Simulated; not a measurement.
# Se4Pb4, r2SCAN: a self-consistent calculation at fixed positions

Program: an electronic-structure code (development build), plane waves with its own PAW datasets. The cell is a slab in vacuum. It was generated, and needn't be a real material.

## Input

Lengths are in Å, energies in eV and positions fractional. Keys for the starting density, mixing and convergence are left out.

```yaml
crystal:
  lattice:
    - [6.050079, 0.0, 0.0]
    - [0.105669, 4.322078, 0.0]
    - [0.0, 0.0, 19.612977]
  atoms:
    - { symbol: Se, position: [0.713806, 0.198156, 0.0663] }
    - { symbol: Se, position: [0.197997, 0.7473, 0.173295] }
    - { symbol: Se, position: [0.786151, 0.145003, 0.247139] }
    - { symbol: Se, position: [0.148059, 0.788883, 0.375326] }
    - { symbol: Pb, position: [0.289295, 0.235304, 0.052054] }
    - { symbol: Pb, position: [0.748925, 0.7969, 0.173571] }
    - { symbol: Pb, position: [0.12593, 0.362984, 0.283056] }
    - { symbol: Pb, position: [0.766873, 0.791548, 0.361457] }
kpoints:
  mp_grid: { grid: [3, 4, 1], shift: [0.5, 0.5, 0.0] }
magnetization:
  spin_polarized: false
scf:
  occupations: { method: fermi_dirac }
  lower_state_search: "off"
hamiltonian:
  pseudopotentials: { kind: paw }
  xc: r2scan
basis:
  ecutwfc: 500
```

## Result

- Free energy: -69592.4192 eV per cell, -8699.0524 eV per atom (its zero depends on the PAW datasets)
- Energy extrapolated to zero smearing: -69592.4142 eV per cell
- Valence electrons: 120
- k-points at the start of the run: 6
- Spin: not polarised

Electrons near each atom are the smooth valence density's integral over a sphere (radii in Å: Se 1.40, Pb 1.40). The spheres may overlap, only waves up to 11 Å⁻¹ are summed, and the values aren't ionic charges.

| Atom | Electrons |
|---|---|
| Se 1 | 15.05 |
| Se 2 | 15.04 |
| Se 3 | 15.83 |
| Se 4 | 15.29 |
| Pb 5 | 11.87 |
| Pb 6 | 12.44 |
| Pb 7 | 12.22 |
| Pb 8 | 12.18 |

Long-wave Fourier components of the smooth valence density, as its integral over the cell times exp(-iG·r), in electrons:

| h k l | d, Å | Re | Im |
|---|---|---|---|
| 0 0 1 | 19.613 | 18.6 | -88.0 |
| 0 0 2 | 9.806 | -24.9 | -9.75 |
| 0 0 3 | 6.538 | 11.6 | -12.6 |
| 1 0 0 | 6.048 | 19.7 | 6.58 |
| 1 0 1 | 5.780 | -5.21 | -15.5 |
| 1 0 -1 | 5.780 | -18.6 | 24.0 |
| 1 0 2 | 5.148 | -11.0 | 6.60 |
| 1 0 -2 | 5.148 | -22.7 | -18.9 |
| 0 0 4 | 4.903 | -9.95 | -11.4 |
| 1 0 3 | 4.440 | -1.10 | 5.47 |
| 1 0 -3 | 4.440 | 9.11 | -10.4 |
| 0 1 0 | 4.322 | 15.0 | 4.80 |
| 0 1 1 | 4.221 | 13.8 | -34.0 |
| 0 1 -1 | 4.221 | -6.91 | -13.8 |

This state isn't known to be the ground state.
